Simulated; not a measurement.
# SmNi2Sn2, PBE: a self-consistent calculation at fixed positions

Program: an electronic-structure code (development build), plane waves with its own PAW datasets. The cell matches entry 1539398 of the Crystallography Open Database, at 1.025 times its volume per atom.

## Input

Lengths are in Å, energies in eV and positions fractional. Keys for the starting density, mixing and convergence are left out.

```yaml
crystal:
  lattice:
    - [-2.21387621, 2.21387621, 5.08722636]
    - [2.21387621, -2.21387621, 5.08722636]
    - [2.21387621, 2.21387621, -5.08722636]
  atoms:
    - { symbol: Sm, position: [0.0, 0.0, 0.0], spin: 5.0 }
    - { symbol: Ni, position: [0.75, 0.25, 0.5], spin: 2.0 }
    - { symbol: Ni, position: [0.25, 0.75, 0.5], spin: 2.0 }
    - { symbol: Sn, position: [0.375, 0.375, 0.0] }
    - { symbol: Sn, position: [0.625, 0.625, 0.0] }
kpoints:
  mp_grid: { grid: [5, 5, 6], shift: [0.0, 0.0, 0.0] }
magnetization:
  spin_polarized: true
scf:
  occupations: { method: tetrahedron }
hamiltonian:
  pseudopotentials: { kind: paw }
  xc: pbe
basis:
  ecutwfc: 420
```

## Result

- Free energy: -31974.0104 eV per cell, -6394.8021 eV per atom (its zero depends on the PAW datasets)
- Valence electrons: 80
- k-points at the start of the run: 76 (the crystal's symmetry wasn't imposed)
- Spin: collinear
- Total spin moment of the cell: about 6.1 μB

Electrons near each atom are the smooth valence density's integral over a sphere (radii in Å: Sm 1.40, Ni 1.38, Sn 1.40). The spheres may overlap, only waves up to 11 Å⁻¹ are summed, and the values aren't ionic charges. The spin moments are the program's own, from other spheres that don't overlap.

| Atom | Electrons | Spin moment, μB |
|---|---|---|
| Sm 1 | 13.69 | 5.63 |
| Ni 2 | 17.66 | 0.10 |
| Ni 3 | 17.66 | 0.10 |
| Sn 4 | 12.58 | 0.00 |
| Sn 5 | 12.58 | 0.00 |

Long-wave Fourier components of the smooth valence density, as its integral over the cell times exp(-iG·r), in electrons:

| h k l | d, Å | Re | Im |
|---|---|---|---|
| 1 1 -1 | 5.087 | -20.0 | 0.00 |
| 0 1 0 | 4.060 | -3.28 | 0.00 |
| 0 1 -1 | 4.060 | -3.28 | 0.00 |
| 1 0 0 | 4.060 | -3.28 | 0.00 |
| 1 0 -1 | 4.060 | -3.28 | 0.00 |
| 0 0 1 | 3.131 | -1.89 | 0.00 |
| 1 -1 0 | 3.131 | -1.90 | 0.00 |
| 1 2 -2 | 2.692 | 18.2 | 0.00 |
| 1 2 -1 | 2.692 | 18.2 | 0.00 |
| 2 1 -2 | 2.692 | 18.2 | 0.00 |
| 2 1 -1 | 2.692 | 18.2 | 0.00 |
| 0 2 -1 | 2.666 | 33.3 | 0.00 |
| 1 1 0 | 2.666 | 33.3 | 0.00 |
| 1 1 -2 | 2.666 | 33.3 | 0.00 |

This state isn't known to be the ground state. An open f shell has many self-consistent states, and a run often ends in a higher one.
